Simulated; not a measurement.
# ClBr2C4Tm, PBE: a self-consistent calculation at fixed positions

Program: an electronic-structure code (development build), plane waves with its own PAW datasets. The cell is a slab in vacuum. It was generated, and needn't be a real material.

## Input

Lengths are in Å, energies in eV and positions fractional. Keys for the starting density, mixing and convergence are left out.

```yaml
crystal:
  lattice:
    - [3.795225, 0.0, 0.0]
    - [0.025222, -3.762753, 0.0]
    - [0.0, 0.0, 23.5041646]
  atoms:
    - { symbol: Cl, position: [0.952029, 0.971819, 0.63836196] }
    - { symbol: Br, position: [0.508357, 0.474606, 0.36163804] }
    - { symbol: Br, position: [0.449086, 0.500053, 0.56624698] }
    - { symbol: C, position: [0.003878, 0.481363, 0.39845095] }
    - { symbol: C, position: [0.557212, 0.955427, 0.40028848] }
    - { symbol: C, position: [0.968382, 0.490209, 0.5214305] }
    - { symbol: C, position: [0.51012, 0.068616, 0.51094714] }
    - { symbol: Tm, position: [0.010394, 0.991313, 0.46382856] }
kpoints:
  mp_grid: { grid: [5, 5, 1], shift: [0.0, 0.0, 0.0] }
magnetization:
  spin_polarized: true
scf:
  occupations: { method: fermi_dirac }
hamiltonian:
  pseudopotentials: { kind: paw }
  xc: pbe
efield:
  axis: 3
  dipole_correction: true
basis:
  ecutwfc: 420
```

## Result

- Free energy: -20544.7449 eV per cell, -2568.0931 eV per atom (its zero depends on the PAW datasets)
- Energy extrapolated to zero smearing: -20544.6048 eV per cell
- Valence electrons: 60
- k-points at the start of the run: 13
- Spin: collinear
- Total spin moment of the cell: about 1.1 μB

Electrons near each atom are the smooth valence density's integral over a sphere (radii in Å: Cl 1.28, Br 1.40, C 1.06, Tm 1.40). The spheres may overlap, only waves up to 11 Å⁻¹ are summed, and the values aren't ionic charges. The spin moments are the program's own, from other spheres that don't overlap.

| Atom | Electrons | Spin moment, μB |
|---|---|---|
| Cl 1 | 6.03 | 0.05 |
| Br 2 | 6.42 | 0.00 |
| Br 3 | 6.06 | 0.01 |
| C 4 | 3.54 | -0.04 |
| C 5 | 3.54 | -0.04 |
| C 6 | 3.50 | -0.05 |
| C 7 | 3.53 | -0.06 |
| Tm 8 | 21.43 | 1.37 |

Long-wave Fourier components of the smooth valence density, as its integral over the cell times exp(-iG·r), in electrons:

| h k l | d, Å | Re | Im |
|---|---|---|---|
| 0 0 1 | 23.504 | -51.7 | -6.15 |
| 0 0 2 | 11.752 | 32.0 | 10.6 |
| 0 0 3 | 7.835 | -12.4 | -12.5 |
| 0 0 4 | 5.876 | 1.99 | 12.3 |
| 0 0 5 | 4.701 | -1.36 | -10.8 |
| 0 0 6 | 3.917 | 4.79 | 9.18 |
| 1 0 0 | 3.795 | 14.9 | 0.91 |
| 0 1 0 | 3.763 | 14.4 | 0.27 |
| 1 0 1 | 3.747 | -14.7 | 0.48 |
| 1 0 -1 | 3.747 | -14.3 | -1.09 |
| 0 1 1 | 3.715 | -14.5 | 0.50 |
| 0 1 -1 | 3.715 | -13.6 | -0.70 |
| 1 0 2 | 3.611 | 13.3 | 1.33 |
| 1 0 -2 | 3.611 | 13.1 | -3.37 |

This state isn't known to be the ground state. An open f shell has many self-consistent states, and a run often ends in a higher one.
